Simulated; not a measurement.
# Y4Mo2Ge3SiC2, r2SCAN: a self-consistent calculation at fixed positions

Program: an electronic-structure code (development build), plane waves with its own PAW datasets. The cell is a crystal's, with a point defect. It was generated, and needn't be a real material.

## Input

Lengths are in Å, energies in eV and positions fractional. Keys for the starting density, mixing and convergence are left out.

```yaml
crystal:
  lattice:
    - [7.264403, 0.00219, 0.070026]
    - [0.00219, 7.151705, -0.024099]
    - [0.042264, -0.014545, 4.252435]
  atoms:
    - { symbol: "Y", position: [0.1888, 0.628535, 0.536285] }
    - { symbol: "Y", position: [0.321536, 0.183351, 0.510508] }
    - { symbol: "Y", position: [0.831232, 0.35356, 0.512564] }
    - { symbol: "Y", position: [0.665082, 0.847428, 0.554694] }
    - { symbol: Mo, position: [0.986274, 0.977294, 0.973697] }
    - { symbol: Mo, position: [0.512974, 0.515323, 0.009316] }
    - { symbol: Ge, position: [0.632091, 0.08458, 0.023324] }
    - { symbol: Si, position: [0.860619, 0.653892, 0.067673] }
    - { symbol: Ge, position: [0.393231, 0.865604, 0.973112] }
    - { symbol: Ge, position: [0.183774, 0.366576, 0.015877] }
    - { symbol: C, position: [0.000168, 0.992198, 0.494193] }
    - { symbol: C, position: [0.517827, 0.486734, 0.462194] }
kpoints:
  mp_grid: { grid: [3, 3, 4], shift: [0.0, 0.5, 0.0] }
magnetization:
  spin_polarized: false
scf:
  occupations: { method: gaussian, width: 0.2339 }
  lower_state_search: "off"
hamiltonian:
  pseudopotentials: { kind: paw }
  xc: r2scan
total_charge: 1
basis:
  ecutwfc: 500
```

## Result

- Free energy: -39442.9647 eV per cell, -3286.9137 eV per atom (its zero depends on the PAW datasets)
- Energy extrapolated to zero smearing: -39442.8908 eV per cell
- Valence electrons: 125
- k-points at the start of the run: 19
- Spin: not polarised

Electrons near each atom are the smooth valence density's integral over a sphere (radii in Å: Y 1.40, Mo 1.40, Ge 1.40, Si 1.40, C 1.06). The spheres may overlap, only waves up to 11 Å⁻¹ are summed, and the values aren't ionic charges.

| Atom | Electrons |
|---|---|
| Y 1 | 8.87 |
| Y 2 | 8.94 |
| Y 3 | 8.79 |
| Y 4 | 9.06 |
| Mo 5 | 12.63 |
| Mo 6 | 12.77 |
| Ge 7 | 13.21 |
| Si 8 | 3.37 |
| Ge 9 | 13.22 |
| Ge 10 | 13.21 |
| C 11 | 3.62 |
| C 12 | 3.78 |

Long-wave Fourier components of the smooth valence density, as its integral over the cell times exp(-iG·r), in electrons:

| h k l | d, Å | Re | Im |
|---|---|---|---|
| 1 0 0 | 7.263 | -12.3 | -6.24 |
| 0 1 0 | 7.152 | 6.28 | -2.53 |
| 1 1 0 | 5.098 | 1.56 | 5.29 |
| 1 -1 0 | 5.094 | 4.28 | 16.0 |
| 0 0 1 | 4.252 | 21.6 | 3.63 |
| 1 0 1 | 3.701 | -8.72 | -4.44 |
| 0 1 -1 | 3.666 | 14.7 | -4.18 |
| 0 1 1 | 3.644 | 5.34 | 3.38 |
| 1 0 -1 | 3.638 | -11.2 | -6.25 |
| 2 0 0 | 3.632 | 2.47 | -6.70 |
| 0 2 0 | 3.576 | 16.9 | 13.0 |
| 1 -1 1 | 3.295 | -0.03 | 9.97 |
| 1 1 1 | 3.280 | 6.37 | 3.28 |
| 1 1 -1 | 3.251 | 1.98 | 2.73 |

This state isn't known to be the ground state.
